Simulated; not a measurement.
# Nd3NPt, r2SCAN: a self-consistent calculation at fixed positions

Program: an electronic-structure code (development build), plane waves with its own PAW datasets. The cell is a known structure type with other elements put in, at an estimated volume. It was generated, and needn't be a real material.

## Input

Lengths are in Å, energies in eV and positions fractional. Keys for the starting density, mixing and convergence are left out.

```yaml
crystal:
  lattice:
    - [4.8094674, 0.0, 0.0]
    - [0.0, 4.8094674, 0.0]
    - [0.0, 0.0, 4.8094674]
  atoms:
    - { symbol: Nd, position: [0.5, 0.5, 0.0] }
    - { symbol: Nd, position: [0.0, 0.5, 0.5] }
    - { symbol: Nd, position: [0.5, 0.0, 0.5] }
    - { symbol: "N", position: [0.5, 0.5, 0.5] }
    - { symbol: Pt, position: [0.0, 0.0, 0.0] }
kpoints:
  mp_grid: { grid: [4, 4, 4], shift: [0.0, 0.0, 0.0] }
magnetization:
  spin_polarized: false
scf:
  occupations: { method: fermi_dirac, width: 0.0521 }
  lower_state_search: standard
hamiltonian:
  pseudopotentials: { kind: paw }
  xc: r2scan
basis:
  ecutwfc: 500
```

## Result

- Free energy: -34953.8466 eV per cell, -6990.7693 eV per atom (its zero depends on the PAW datasets)
- Energy extrapolated to zero smearing: -34953.7121 eV per cell
- Valence electrons: 65
- k-points at the start of the run: 36 (the crystal's symmetry wasn't imposed)
- Spin: not polarised

Electrons near each atom are the smooth valence density's integral over a sphere (radii in Å: Nd 1.40, N 1.02, Pt 1.40). The spheres may overlap, only waves up to 11 Å⁻¹ are summed, and the values aren't ionic charges.

| Atom | Electrons |
|---|---|
| Nd 1 | 11.63 |
| Nd 2 | 11.63 |
| Nd 3 | 11.63 |
| N 4 | 4.97 |
| Pt 5 | 16.84 |

Long-wave Fourier components of the smooth valence density, as its integral over the cell times exp(-iG·r), in electrons:

| h k l | d, Å | Re | Im |
|---|---|---|---|
| 0 0 1 | 4.809 | 0.35 | 0.00 |
| 0 1 0 | 4.809 | 0.35 | 0.00 |
| 1 0 0 | 4.809 | 0.35 | 0.00 |
| 0 1 1 | 3.401 | 8.45 | 0.00 |
| 0 1 -1 | 3.401 | 8.46 | 0.00 |
| 1 0 1 | 3.401 | 8.45 | 0.00 |
| 1 0 -1 | 3.401 | 8.46 | 0.00 |
| 1 1 0 | 3.401 | 8.45 | 0.00 |
| 1 -1 0 | 3.401 | 8.46 | 0.00 |
| 1 1 1 | 2.777 | 24.4 | 0.00 |
| 1 1 -1 | 2.777 | 24.4 | 0.00 |
| 1 -1 1 | 2.777 | 24.4 | 0.00 |
| 1 -1 -1 | 2.777 | 24.4 | 0.00 |
| 0 0 2 | 2.405 | 25.3 | 0.00 |

This state isn't known to be the ground state.
